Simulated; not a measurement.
# I2O6Li2, PBE: a self-consistent calculation at fixed positions

Program: an electronic-structure code (development build), plane waves with its own PAW datasets. The cell is strained, with displaced atoms. It was generated, and needn't be a real material.

## Input

Lengths are in Å, energies in eV and positions fractional. Keys for the starting density, mixing and convergence are left out.

```yaml
crystal:
  lattice:
    - [2.768206, 4.80662, 0.000748]
    - [-2.761135, 4.802537, 0.007009]
    - [-0.005911, 0.004228, 5.231573]
  atoms:
    - { symbol: I, position: [0.388021, 0.274268, 0.28198] }
    - { symbol: I, position: [0.669671, 0.696571, 0.775386] }
    - { symbol: O, position: [0.298829, 0.659896, 0.96363] }
    - { symbol: O, position: [0.284817, 0.016197, 0.533984] }
    - { symbol: O, position: [0.035267, 0.234438, 0.02188] }
    - { symbol: O, position: [0.657634, 0.346434, 0.493464] }
    - { symbol: O, position: [0.724687, 0.977242, 0.996455] }
    - { symbol: O, position: [0.95491, 0.696794, 0.508067] }
    - { symbol: Li, position: [0.03778, 0.99331, 0.214538] }
    - { symbol: Li, position: [0.015526, 0.041671, 0.719852] }
kpoints:
  mp_grid: { grid: [4, 4, 4], shift: [0.5, 0.0, 0.0] }
magnetization:
  spin_polarized: false
scf:
  occupations: { method: fermi_dirac }
  lower_state_search: "off"
hamiltonian:
  pseudopotentials: { kind: paw }
  xc: pbe
basis:
  ecutwfc: 420
```

## Result

- Free energy: -18828.4394 eV per cell, -1882.8439 eV per atom (its zero depends on the PAW datasets)
- Energy extrapolated to zero smearing: -18828.4180 eV per cell
- Valence electrons: 76
- k-points at the start of the run: 32
- Spin: not polarised

Electrons near each atom are the smooth valence density's integral over a sphere (radii in Å: I 1.40, O 0.95, Li 1.40). The spheres may overlap, only waves up to 11 Å⁻¹ are summed, and the values aren't ionic charges.

| Atom | Electrons |
|---|---|
| I 1 | 14.69 |
| I 2 | 14.73 |
| O 3 | 5.41 |
| O 4 | 5.54 |
| O 5 | 5.49 |
| O 6 | 5.52 |
| O 7 | 5.52 |
| O 8 | 5.46 |
| Li 9 | 3.91 |
| Li 10 | 3.82 |

Long-wave Fourier components of the smooth valence density, as the integral over the cell of the density times exp(-iG·r), in electrons:

| h k l | d, Å | Re | Im |
|---|---|---|---|
| 0 0 1 | 5.232 | -0.45 | 1.96 |
| 1 1 0 | 4.805 | -7.60 | 0.37 |
| 1 0 0 | 4.796 | -7.83 | 1.86 |
| 0 1 0 | 4.790 | 1.61 | -1.08 |
| 1 1 1 | 3.542 | 19.5 | -2.71 |
| 0 1 1 | 3.538 | -20.1 | 2.19 |
| 1 0 -1 | 3.537 | 17.4 | -0.89 |
| 1 1 -1 | 3.536 | -15.2 | -0.26 |
| 1 0 1 | 3.533 | -12.4 | 3.41 |
| 0 1 -1 | 3.528 | 24.5 | 5.15 |
| 2 1 0 | 2.773 | 6.43 | -8.21 |
| 1 2 0 | 2.770 | 4.50 | -5.18 |
| 1 -1 0 | 2.765 | 15.9 | -5.53 |
| 0 0 2 | 2.616 | 3.42 | 3.87 |

This state isn't known to be the ground state.
